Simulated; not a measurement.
# Bi4HoNiSb, PBEsol: a self-consistent calculation at fixed positions

Program: an electronic-structure code (development build), plane waves with its own PAW datasets. The cell is a stack of two films. It was generated, and needn't be a real material.

## Input

Lengths are in Å, energies in eV and positions fractional. Keys for the starting density, mixing and convergence are left out.

```yaml
crystal:
  lattice:
    - [4.434625, -0.012406, 0.018949]
    - [2.206567, 3.831407, 0.014932]
    - [0.052826, 0.017567, 12.368159]
  atoms:
    - { symbol: Bi, position: [0.96736, 0.540034, 0.214854] }
    - { symbol: Bi, position: [0.544061, 0.285679, 0.548283] }
    - { symbol: Bi, position: [0.701849, 0.209311, 0.095563] }
    - { symbol: Bi, position: [0.277559, 0.933743, 0.39678] }
    - { symbol: Ho, position: [0.874235, 0.284272, 0.772758] }
    - { symbol: Ni, position: [0.531433, 0.981849, 0.717699] }
    - { symbol: Sb, position: [0.616624, 0.977086, 0.931423] }
kpoints:
  mp_grid: { grid: [5, 5, 2], shift: [0.5, 0.0, 0.5] }
magnetization:
  spin_polarized: false
scf:
  occupations: { method: gaussian, width: 0.1009 }
  lower_state_search: "off"
hamiltonian:
  pseudopotentials: { kind: paw }
  xc: pbesol
basis:
  ecutwfc: 420
```

## Result

- Free energy: -72383.5889 eV per cell, -10340.5127 eV per atom (its zero depends on the PAW datasets)
- Energy extrapolated to zero smearing: -72383.4760 eV per cell
- Valence electrons: 114
- k-points at the start of the run: 25
- Spin: not polarised

Electrons near each atom are the smooth valence density's integral over a sphere (radii in Å: Bi 1.40, Ho 1.40, Ni 1.38, Sb 1.40). The spheres may overlap, only waves up to 11 Å⁻¹ are summed, and the values aren't ionic charges.

| Atom | Electrons |
|---|---|
| Bi 1 | 12.91 |
| Bi 2 | 12.89 |
| Bi 3 | 13.12 |
| Bi 4 | 12.78 |
| Ho 5 | 19.08 |
| Ni 6 | 17.70 |
| Sb 7 | 13.39 |

Long-wave Fourier components of the smooth valence density, as its integral over the cell times exp(-iG·r), in electrons:

| h k l | d, Å | Re | Im |
|---|---|---|---|
| 0 0 1 | 12.368 | 2.30 | 17.0 |
| 0 0 2 | 6.184 | -17.7 | -3.68 |
| 0 0 3 | 4.123 | -6.19 | -20.0 |
| 1 0 0 | 3.849 | -16.2 | 25.6 |
| 0 1 0 | 3.838 | 21.9 | -24.7 |
| 1 1 0 | 3.830 | -9.71 | -1.14 |
| 1 0 1 | 3.681 | -8.69 | 4.05 |
| 1 0 -1 | 3.669 | 23.2 | 36.1 |
| 0 1 1 | 3.668 | 15.6 | 14.9 |
| 1 1 1 | 3.668 | -0.99 | 1.67 |
| 0 1 -1 | 3.662 | -13.8 | -19.6 |
| 1 1 -1 | 3.650 | -9.46 | 11.8 |
| 1 0 2 | 3.276 | -5.94 | -2.15 |
| 1 1 2 | 3.269 | 31.3 | 17.4 |

This state isn't known to be the ground state.
